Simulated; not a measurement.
# Ga2RbCl4, PBEsol with spin-orbit coupling: a self-consistent calculation at fixed positions

Program: an electronic-structure code (development build), plane waves with its own PAW datasets. The cell is a known structure type with other elements put in, at an estimated volume. It was generated, and needn't be a real material.

## Input

Lengths are in Å, energies in eV and positions fractional. Keys for the starting density, mixing and convergence are left out.

```yaml
crystal:
  lattice:
    - [0.0, 6.025704, 0.0]
    - [6.025704, 0.0, 0.0]
    - [3.012852, 3.012852, -5.443234]
  atoms:
    - { symbol: Ga, position: [0.5, 0.5, 0.0] }
    - { symbol: Ga, position: [0.75, 0.25, 0.5] }
    - { symbol: Rb, position: [0.0, 0.0, 0.0] }
    - { symbol: Cl, position: [0.4, 0.41, 0.72] }
    - { symbol: Cl, position: [0.59, 0.12, 0.28] }
    - { symbol: Cl, position: [0.88, 0.87, 0.72] }
    - { symbol: Cl, position: [0.13, 0.6, 0.28] }
kpoints:
  mp_grid: { grid: [4, 4, 4], shift: [0.0, 0.0, 0.0] }
magnetization:
  noncollinear: true
  spin_orbit: true
scf:
  occupations: { method: fermi_dirac, width: 0.0102 }
hamiltonian:
  pseudopotentials: { kind: paw_fr }
  xc: pbesol
basis:
  ecutwfc: 420
```

## Result

- Free energy: -14952.2628 eV per cell, -2136.0375 eV per atom (its zero depends on the PAW datasets)
- Energy extrapolated to zero smearing: -14952.2621 eV per cell
- Valence electrons: 63
- k-points at the start of the run: 14
- Spin: spinor wavefunctions, with every site's spin moment under 0.01 μB

Electrons near each atom are the smooth valence density's integral over a sphere (radii in Å: Ga 1.40, Rb 1.40, Cl 1.28). The spheres may overlap, only waves up to 11 Å⁻¹ are summed, and the values aren't ionic charges.

| Atom | Electrons |
|---|---|
| Ga 1 | 11.79 |
| Ga 2 | 11.83 |
| Rb 3 | 7.64 |
| Cl 4 | 6.23 |
| Cl 5 | 6.23 |
| Cl 6 | 6.23 |
| Cl 7 | 6.23 |

Long-wave Fourier components of the smooth valence density, as its integral over the cell times exp(-iG·r), in electrons:

| h k l | d, Å | Re | Im |
|---|---|---|---|
| 0 0 1 | 5.443 | 2.48 | 0.00 |
| 0 1 0 | 5.272 | -5.84 | -10.6 |
| 0 1 1 | 5.272 | -5.84 | 10.6 |
| 1 0 0 | 5.272 | -5.84 | 10.6 |
| 1 0 1 | 5.272 | -5.84 | -10.6 |
| 1 1 1 | 4.261 | 6.07 | 0.00 |
| 1 -1 0 | 4.261 | 6.07 | 0.00 |
| 1 1 0 | 3.355 | 23.9 | 15.9 |
| 1 1 2 | 3.355 | 23.9 | -15.9 |
| 1 -1 1 | 3.355 | 23.9 | 15.9 |
| 1 -1 -1 | 3.355 | 23.9 | -15.9 |
| 0 1 2 | 3.109 | -3.59 | -9.37 |
| 0 1 -1 | 3.109 | -3.59 | 9.37 |
| 1 0 2 | 3.109 | -3.59 | 9.37 |

This state isn't known to be the ground state.
